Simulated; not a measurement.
# As8Fe4, PBE: a self-consistent calculation at fixed positions

Program: an electronic-structure code (development build), plane waves with its own PAW datasets. The cell is a slab in vacuum. It was generated, and needn't be a real material.

## Input

Lengths are in Å, energies in eV and positions fractional. Keys for the starting density, mixing and convergence are left out.

```yaml
crystal:
  lattice:
    - [7.372929, 0.0, 0.0]
    - [-0.158307, 3.620424, 0.0]
    - [0.0, 0.0, 20.381207]
  atoms:
    - { symbol: As, position: [0.327611, 0.387948, 0.136439] }
    - { symbol: As, position: [0.296886, 0.412983, 0.322909] }
    - { symbol: As, position: [0.659165, 0.987321, 0.038296] }
    - { symbol: As, position: [0.649251, 0.944459, 0.22588] }
    - { symbol: As, position: [0.997132, 0.926841, 0.140632] }
    - { symbol: As, position: [0.986115, 0.860869, 0.317758] }
    - { symbol: As, position: [0.980181, 0.444847, 0.043455] }
    - { symbol: As, position: [0.995132, 0.358469, 0.22306] }
    - { symbol: Fe, position: [0.728027, 0.480991, 0.141277] }
    - { symbol: Fe, position: [0.731212, 0.338534, 0.310861] }
    - { symbol: Fe, position: [0.265404, 0.977851, 0.031445] }
    - { symbol: Fe, position: [0.259896, 0.909729, 0.233876] }
kpoints:
  mp_grid: { grid: [3, 5, 1], shift: [0.0, 0.0, 0.0] }
magnetization:
  spin_polarized: false
scf:
  occupations: { method: fermi_dirac }
  lower_state_search: "off"
hamiltonian:
  pseudopotentials: { kind: paw }
  xc: pbe
basis:
  ecutwfc: 420
```

## Result

- Free energy: -56761.1558 eV per cell, -4730.0963 eV per atom (its zero depends on the PAW datasets)
- Energy extrapolated to zero smearing: -56760.8047 eV per cell
- Valence electrons: 184
- k-points at the start of the run: 8
- Spin: not polarised

Electrons near each atom are the smooth valence density's integral over a sphere (radii in Å: As 1.40, Fe 1.40). The spheres may overlap, only waves up to 11 Å⁻¹ are summed, and the values aren't ionic charges.

| Atom | Electrons |
|---|---|
| As 1 | 13.79 |
| As 2 | 13.78 |
| As 3 | 13.66 |
| As 4 | 14.02 |
| As 5 | 14.27 |
| As 6 | 13.97 |
| As 7 | 13.85 |
| As 8 | 14.35 |
| Fe 9 | 15.56 |
| Fe 10 | 15.43 |
| Fe 11 | 15.09 |
| Fe 12 | 15.59 |

Long-wave Fourier components of the smooth valence density, as its integral over the cell times exp(-iG·r), in electrons:

| h k l | d, Å | Re | Im |
|---|---|---|---|
| 0 0 1 | 20.381 | 61.1 | -132 |
| 0 0 2 | 10.191 | -40.5 | -42.8 |
| 1 0 0 | 7.366 | 22.7 | 0.79 |
| 1 0 1 | 6.927 | 7.69 | -17.5 |
| 1 0 -1 | 6.927 | 3.09 | 17.5 |
| 0 0 3 | 6.794 | 18.0 | 3.15 |
| 1 0 2 | 5.970 | -4.06 | -7.06 |
| 1 0 -2 | 5.970 | -9.78 | 0.91 |
| 0 0 4 | 5.095 | 15.1 | -36.0 |
| 1 0 3 | 4.994 | 3.18 | -4.25 |
| 1 0 -3 | 4.994 | 1.40 | -4.17 |
| 1 0 4 | 4.190 | -0.70 | -11.4 |
| 1 0 -4 | 4.190 | -1.56 | 0.21 |
| 0 0 5 | 4.076 | -6.10 | -8.50 |

This state isn't known to be the ground state.
